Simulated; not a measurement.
# O8Cd4In2, PBE: a self-consistent calculation at fixed positions

Program: an electronic-structure code (development build), plane waves with its own PAW datasets. The cell is a known structure type with other elements put in, then strained and with its atoms displaced. It was generated, and needn't be a real material.

## Input

Lengths are in Å, energies in eV and positions fractional. Keys for the starting density, mixing and convergence are left out.

```yaml
crystal:
  lattice:
    - [5.740449, 0.052039, -0.066371]
    - [0.092781, 10.148976, 0.084827]
    - [-0.038212, 0.027392, 3.237428]
  atoms:
    - { symbol: O, position: [0.38679, 0.314087, 0.959986] }
    - { symbol: O, position: [0.640456, 0.691657, 0.996423] }
    - { symbol: O, position: [0.88251, 0.182552, 0.974398] }
    - { symbol: O, position: [0.141664, 0.820052, 0.031089] }
    - { symbol: Cd, position: [0.057947, 0.325908, 0.46749] }
    - { symbol: Cd, position: [0.932611, 0.666315, 0.507939] }
    - { symbol: Cd, position: [0.587821, 0.182973, 0.45531] }
    - { symbol: Cd, position: [0.441951, 0.829039, 0.500068] }
    - { symbol: In, position: [0.021344, 0.997182, 0.026665] }
    - { symbol: In, position: [0.498576, 0.51402, 0.962721] }
    - { symbol: O, position: [0.228297, 0.062543, 0.507901] }
    - { symbol: O, position: [0.80359, 0.959975, 0.562769] }
    - { symbol: O, position: [0.747299, 0.457365, 0.542273] }
    - { symbol: O, position: [0.293355, 0.558764, 0.500593] }
kpoints:
  mp_grid: { grid: [3, 2, 6], shift: [0.5, 0.0, 0.0] }
magnetization:
  spin_polarized: false
scf:
  occupations: { method: fermi_dirac }
  lower_state_search: "off"
hamiltonian:
  pseudopotentials: { kind: paw }
  xc: pbe
basis:
  ecutwfc: 420
```

## Result

- Free energy: -48744.9661 eV per cell, -3481.7833 eV per atom (its zero depends on the PAW datasets)
- Energy extrapolated to zero smearing: -48744.7700 eV per cell
- Valence electrons: 154
- k-points at the start of the run: 20
- Spin: not polarised

Electrons near each atom are the smooth valence density's integral over a sphere (radii in Å: O 0.95, Cd 1.40, In 1.40). The spheres may overlap, only waves up to 11 Å⁻¹ are summed, and the values aren't ionic charges.

| Atom | Electrons |
|---|---|
| O 1 | 5.54 |
| O 2 | 5.63 |
| O 3 | 5.59 |
| O 4 | 5.63 |
| Cd 5 | 18.57 |
| Cd 6 | 18.59 |
| Cd 7 | 18.59 |
| Cd 8 | 18.56 |
| In 9 | 12.25 |
| In 10 | 12.07 |
| O 11 | 5.58 |
| O 12 | 5.61 |
| O 13 | 5.59 |
| O 14 | 5.67 |

Long-wave Fourier components of the smooth valence density, as its integral over the cell times exp(-iG·r), in electrons:

| h k l | d, Å | Re | Im |
|---|---|---|---|
| 0 1 0 | 10.147 | -0.93 | 0.01 |
| 1 0 0 | 5.739 | 1.83 | 2.39 |
| 0 2 0 | 5.073 | -16.0 | -2.51 |
| 1 1 0 | 5.035 | 3.91 | -4.56 |
| 1 -1 0 | 4.956 | -0.16 | 0.48 |
| 1 2 0 | 3.836 | 22.1 | -3.16 |
| 1 -2 0 | 3.767 | -16.5 | -1.97 |
| 0 3 0 | 3.382 | 0.19 | 7.34 |
| 0 0 1 | 3.236 | -39.7 | -1.12 |
| 0 1 1 | 3.099 | -2.44 | -2.29 |
| 0 1 -1 | 3.068 | 6.11 | 4.67 |
| 1 3 0 | 2.938 | 51.4 | -3.35 |
| 1 -3 0 | 2.890 | 52.5 | 1.32 |
| 2 0 0 | 2.869 | 31.7 | 0.12 |

This state isn't known to be the ground state.
